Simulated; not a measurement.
# TlTiF4, r2SCAN: a self-consistent calculation at fixed positions

Program: an electronic-structure code (development build), plane waves with its own PAW datasets. The cell is a known structure type with other elements put in, at an estimated volume. It was generated, and needn't be a real material.

## Input

Lengths are in Å, energies in eV and positions fractional. Keys for the starting density, mixing and convergence are left out.

```yaml
crystal:
  lattice:
    - [3.64233945, 0.0, 0.0]
    - [0.0, 3.64233945, 0.0]
    - [0.0, 0.0, 6.40901292]
  atoms:
    - { symbol: Tl, position: [0.5, 0.5, 0.5] }
    - { symbol: Ti, position: [0.0, 0.0, 0.0] }
    - { symbol: F, position: [0.5, 0.0, 0.0] }
    - { symbol: F, position: [0.0, 0.5, 0.0] }
    - { symbol: F, position: [0.0, 0.0, 0.2728] }
    - { symbol: F, position: [0.0, 0.0, 0.7272] }
kpoints:
  mp_grid: { grid: [5, 5, 3], shift: [0.5, 0.5, 0.0] }
magnetization:
  spin_polarized: false
scf:
  occupations: { method: gaussian, width: 0.0353 }
  lower_state_search: "off"
hamiltonian:
  pseudopotentials: { kind: paw }
  xc: r2scan
basis:
  ecutwfc: 500
```

## Result

- Free energy: -17207.2178 eV per cell, -2867.8696 eV per atom (its zero depends on the PAW datasets)
- Energy extrapolated to zero smearing: -17207.2131 eV per cell
- Valence electrons: 53
- k-points at the start of the run: 12
- Spin: not polarised

Electrons near each atom are the smooth valence density's integral over a sphere (radii in Å: Tl 1.40, Ti 1.40, F 0.96). The spheres may overlap, only waves up to 11 Å⁻¹ are summed, and the values aren't ionic charges.

| Atom | Electrons |
|---|---|
| Tl 1 | 11.15 |
| Ti 2 | 13.68 |
| F 3 | 6.89 |
| F 4 | 6.89 |
| F 5 | 6.81 |
| F 6 | 6.81 |

Long-wave Fourier components of the smooth valence density, as its integral over the cell times exp(-iG·r), in electrons:

| h k l | d, Å | Re | Im |
|---|---|---|---|
| 0 0 1 | 6.409 | 10.7 | 0.00 |
| 0 1 0 | 3.642 | 11.9 | 0.00 |
| 1 0 0 | 3.642 | 11.9 | 0.00 |
| 0 0 2 | 3.204 | 15.5 | 0.00 |
| 0 1 1 | 3.167 | 13.2 | 0.00 |
| 0 1 -1 | 3.167 | 13.2 | 0.00 |
| 1 0 1 | 3.167 | 13.2 | 0.00 |
| 1 0 -1 | 3.167 | 13.2 | 0.00 |
| 1 1 0 | 2.575 | 12.1 | 0.00 |
| 1 -1 0 | 2.575 | 12.1 | 0.00 |
| 0 1 2 | 2.406 | -8.51 | 0.00 |
| 0 1 -2 | 2.406 | -8.51 | 0.00 |
| 1 0 2 | 2.406 | -8.51 | 0.00 |
| 1 0 -2 | 2.406 | -8.51 | 0.00 |

This state isn't known to be the ground state.
